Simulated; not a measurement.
# O5CeBaTi2, r2SCAN +U: a self-consistent calculation at fixed positions

Program: an electronic-structure code (development build), plane waves with its own PAW datasets. The cell is a known structure type with other elements put in, at an estimated volume. It was generated, and needn't be a real material.

## Input

Lengths are in Å, energies in eV and positions fractional. Keys for the starting density, mixing and convergence are left out.

```yaml
crystal:
  lattice:
    - [4.019446, 0.0, 0.0]
    - [0.0, 3.98849, 0.0]
    - [0.0, 0.0, 7.64413]
  atoms:
    - { symbol: O, position: [0.0, 0.0, 0.5] }
    - { symbol: O, position: [0.5, 0.0, 0.1971] }
    - { symbol: O, position: [0.5, 0.0, 0.8029] }
    - { symbol: O, position: [0.0, 0.5, 0.1982] }
    - { symbol: O, position: [0.0, 0.5, 0.8018] }
    - { symbol: Ce, position: [0.5, 0.5, 0.0], spin: 1.0 }
    - { symbol: Ba, position: [0.5, 0.5, 0.5] }
    - { symbol: Ti, position: [0.0, 0.0, 0.2456], spin: 1.0 }
    - { symbol: Ti, position: [0.0, 0.0, 0.7544], spin: 1.0 }
kpoints:
  mp_grid: { grid: [5, 5, 3], shift: [0.0, 0.5, 0.0] }
magnetization:
  spin_polarized: true
scf:
  occupations: { method: fermi_dirac }
hamiltonian:
  pseudopotentials: { kind: paw }
  xc: r2scan
  hubbard:
    projectors: all-electron-ortho-atomic
    sites:
      - { species: Ce, l: f, u_eff: 7.1 }
      - { species: Ti, l: d, u_eff: 3.94 }
      - { species: O, l: p, u_eff: 0.0 }
    v: [{ species: [Ce, O], l: [f, p], v: 1.3, r_cut: 2.999 }]
basis:
  ecutwfc: 500
```

## Result

- Free energy: -20415.2553 eV per cell, -2268.3617 eV per atom (its zero depends on the PAW datasets)
- Energy extrapolated to zero smearing: -20415.2393 eV per cell
- Valence electrons: 76
- k-points at the start of the run: 38 (the crystal's symmetry wasn't imposed)
- Spin: collinear
- Total spin moment of the cell: about 3.8 μB

Electrons near each atom are the smooth valence density's integral over a sphere (radii in Å: O 0.95, Ce 1.40, Ba 1.40, Ti 1.40). The spheres may overlap, only waves up to 11 Å⁻¹ are summed, and the values aren't ionic charges. The spin moments are the program's own, from other spheres that don't overlap.

| Atom | Electrons | Spin moment, μB |
|---|---|---|
| O 1 | 5.81 | 0.01 |
| O 2 | 5.79 | 0.01 |
| O 3 | 5.79 | 0.01 |
| O 4 | 5.79 | 0.01 |
| O 5 | 5.79 | 0.01 |
| Ce 6 | 9.34 | 0.98 |
| Ba 7 | 7.40 | 0.01 |
| Ti 8 | 11.51 | 0.80 |
| Ti 9 | 11.51 | 0.79 |

Long-wave Fourier components of the smooth valence density, as its integral over the cell times exp(-iG·r), in electrons:

| h k l | d, Å | Re | Im |
|---|---|---|---|
| 0 0 1 | 7.644 | 4.24 | 0.00 |
| 1 0 0 | 4.019 | 10.7 | 0.00 |
| 0 1 0 | 3.989 | 10.8 | 0.00 |
| 0 0 2 | 3.822 | -16.6 | 0.00 |
| 1 0 1 | 3.558 | -6.03 | 0.00 |
| 1 0 -1 | 3.558 | -6.03 | 0.00 |
| 0 1 1 | 3.536 | -5.88 | 0.00 |
| 0 1 -1 | 3.536 | -5.88 | 0.00 |
| 1 1 0 | 2.831 | 7.90 | 0.00 |
| 1 -1 0 | 2.831 | 7.90 | 0.00 |
| 1 0 2 | 2.770 | -16.2 | 0.00 |
| 1 0 -2 | 2.770 | -16.2 | 0.00 |
| 0 1 2 | 2.760 | -16.0 | 0.00 |
| 0 1 -2 | 2.760 | -15.9 | 0.00 |

This state isn't known to be the ground state. An open f shell has many self-consistent states, and a run often ends in a higher one.
